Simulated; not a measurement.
# Se4Sc4, PBE: a self-consistent calculation at fixed positions

Program: an electronic-structure code (development build), plane waves with its own PAW datasets. The cell is a known structure type with other elements put in, at an estimated volume. It was generated, and needn't be a real material.

## Input

Lengths are in Å, energies in eV and positions fractional. Keys for the starting density, mixing and convergence are left out.

```yaml
crystal:
  lattice:
    - [3.865146, 0.0, 0.0]
    - [-1.932573, 3.347315, 0.0]
    - [0.0, 0.0, 12.832561]
  atoms:
    - { symbol: Se, position: [0.3333, 0.6667, 0.25] }
    - { symbol: Se, position: [0.6666, 0.3333, 0.75] }
    - { symbol: Se, position: [0.0, 0.0, 0.0] }
    - { symbol: Se, position: [0.0, 0.0, 0.5] }
    - { symbol: Sc, position: [0.3333, 0.6667, 0.6183] }
    - { symbol: Sc, position: [0.6666, 0.3333, 0.1183] }
    - { symbol: Sc, position: [0.3333, 0.6667, 0.8817] }
    - { symbol: Sc, position: [0.6667, 0.3334, 0.3817] }
kpoints:
  mp_grid: { grid: [5, 5, 2], shift: [0.0, 0.0, 0.0] }
magnetization:
  spin_polarized: false
scf:
  occupations: { method: fermi_dirac }
  lower_state_search: "off"
hamiltonian:
  pseudopotentials: { kind: paw }
  xc: pbe
basis:
  ecutwfc: 420
```

## Result

- Free energy: -30432.6358 eV per cell, -3804.0795 eV per atom (its zero depends on the PAW datasets)
- Energy extrapolated to zero smearing: -30432.5657 eV per cell
- Valence electrons: 108
- k-points at the start of the run: 26
- Spin: not polarised

Electrons near each atom are the smooth valence density's integral over a sphere (radii in Å: Se 1.40, Sc 1.40). The spheres may overlap, only waves up to 11 Å⁻¹ are summed, and the values aren't ionic charges.

| Atom | Electrons |
|---|---|
| Se 1 | 15.18 |
| Se 2 | 15.18 |
| Se 3 | 15.27 |
| Se 4 | 15.27 |
| Sc 5 | 9.59 |
| Sc 6 | 9.59 |
| Sc 7 | 9.59 |
| Sc 8 | 9.59 |

Long-wave Fourier components of the smooth valence density, as the integral over the cell of the density times exp(-iG·r), in electrons:

| h k l | d, Å | Re | Im |
|---|---|---|---|
| 0 0 2 | 6.416 | 3.15 | 0.00 |
| 0 1 0 | 3.347 | -2.15 | 0.00 |
| 1 0 0 | 3.347 | -2.16 | -0.01 |
| 1 -1 0 | 3.347 | -2.16 | -0.01 |
| 0 1 1 | 3.239 | 4.05 | 0.00 |
| 0 1 -1 | 3.239 | -4.04 | 0.00 |
| 1 0 1 | 3.239 | -4.04 | -0.01 |
| 1 0 -1 | 3.239 | 4.04 | 0.00 |
| 1 -1 1 | 3.239 | 4.04 | 0.00 |
| 1 -1 -1 | 3.239 | -4.04 | 0.00 |
| 0 0 4 | 3.208 | 19.3 | 0.00 |
| 0 1 2 | 2.968 | 31.4 | 0.00 |
| 0 1 -2 | 2.968 | 31.4 | 0.00 |
| 1 0 2 | 2.968 | 31.4 | 0.01 |

This state isn't known to be the ground state.
